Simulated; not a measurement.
# Pt4Ge2Ta4, r2SCAN: a self-consistent calculation at fixed positions

Program: an electronic-structure code (development build), plane waves with its own PAW datasets. The cell is a known structure type with other elements put in, at an estimated volume. It was generated, and needn't be a real material.

## Input

Lengths are in Å, energies in eV and positions fractional. Keys for the starting density, mixing and convergence are left out.

```yaml
crystal:
  lattice:
    - [4.505546, 2.639399, 0.0]
    - [4.505546, -2.639399, 0.0]
    - [1.555931, 0.0, -7.239273]
  atoms:
    - { symbol: Pt, position: [0.25906, 0.99462, 0.9992] }
    - { symbol: Pt, position: [0.00538, 0.74094, 0.5008] }
    - { symbol: Pt, position: [0.74094, 0.00538, 0.0008] }
    - { symbol: Pt, position: [0.99462, 0.25906, 0.4992] }
    - { symbol: Ge, position: [0.1215, 0.8785, 0.75] }
    - { symbol: Ge, position: [0.8785, 0.1215, 0.25] }
    - { symbol: Ta, position: [0.4777, 0.2181, 0.6537] }
    - { symbol: Ta, position: [0.7819, 0.5223, 0.8463] }
    - { symbol: Ta, position: [0.5223, 0.7819, 0.3463] }
    - { symbol: Ta, position: [0.2181, 0.4777, 0.1537] }
kpoints:
  mp_grid: { grid: [4, 4, 3], shift: [0.0, 0.0, 0.0] }
magnetization:
  spin_polarized: false
scf:
  occupations: { method: fermi_dirac }
  lower_state_search: "off"
hamiltonian:
  pseudopotentials: { kind: paw }
  xc: r2scan
basis:
  ecutwfc: 500
```

## Result

- Free energy: -98532.6406 eV per cell, -9853.2641 eV per atom (its zero depends on the PAW datasets)
- Energy extrapolated to zero smearing: -98532.5332 eV per cell
- Valence electrons: 152
- k-points at the start of the run: 17
- Spin: not polarised

Electrons near each atom are the smooth valence density's integral over a sphere (radii in Å: Pt 1.40, Ge 1.40, Ta 1.40). The spheres may overlap, only waves up to 11 Å⁻¹ are summed, and the values aren't ionic charges.

| Atom | Electrons |
|---|---|
| Pt 1 | 17.48 |
| Pt 2 | 17.48 |
| Pt 3 | 17.48 |
| Pt 4 | 17.48 |
| Ge 5 | 13.69 |
| Ge 6 | 13.69 |
| Ta 7 | 10.91 |
| Ta 8 | 10.91 |
| Ta 9 | 10.91 |
| Ta 10 | 10.91 |

Long-wave Fourier components of the smooth valence density, as its integral over the cell times exp(-iG·r), in electrons:

| h k l | d, Å | Re | Im |
|---|---|---|---|
| 0 1 0 | 4.528 | 28.8 | 0.00 |
| 1 0 0 | 4.528 | 28.8 | 0.00 |
| 1 1 0 | 4.405 | 9.41 | 0.00 |
| 0 1 1 | 4.040 | 13.2 | 0.00 |
| 1 0 1 | 4.040 | -13.2 | 0.00 |
| 0 1 -1 | 3.665 | 19.9 | 0.00 |
| 1 0 -1 | 3.665 | -19.9 | 0.00 |
| 0 0 2 | 3.620 | 17.9 | 0.00 |
| 1 1 2 | 3.139 | 6.81 | 0.00 |
| 0 1 2 | 2.989 | -3.20 | 0.00 |
| 1 0 2 | 2.989 | -3.20 | 0.00 |
| 0 1 -2 | 2.689 | 19.9 | 0.00 |
| 1 0 -2 | 2.689 | 19.9 | 0.00 |
| 1 -1 0 | 2.639 | -3.89 | 0.00 |

This state isn't known to be the ground state.
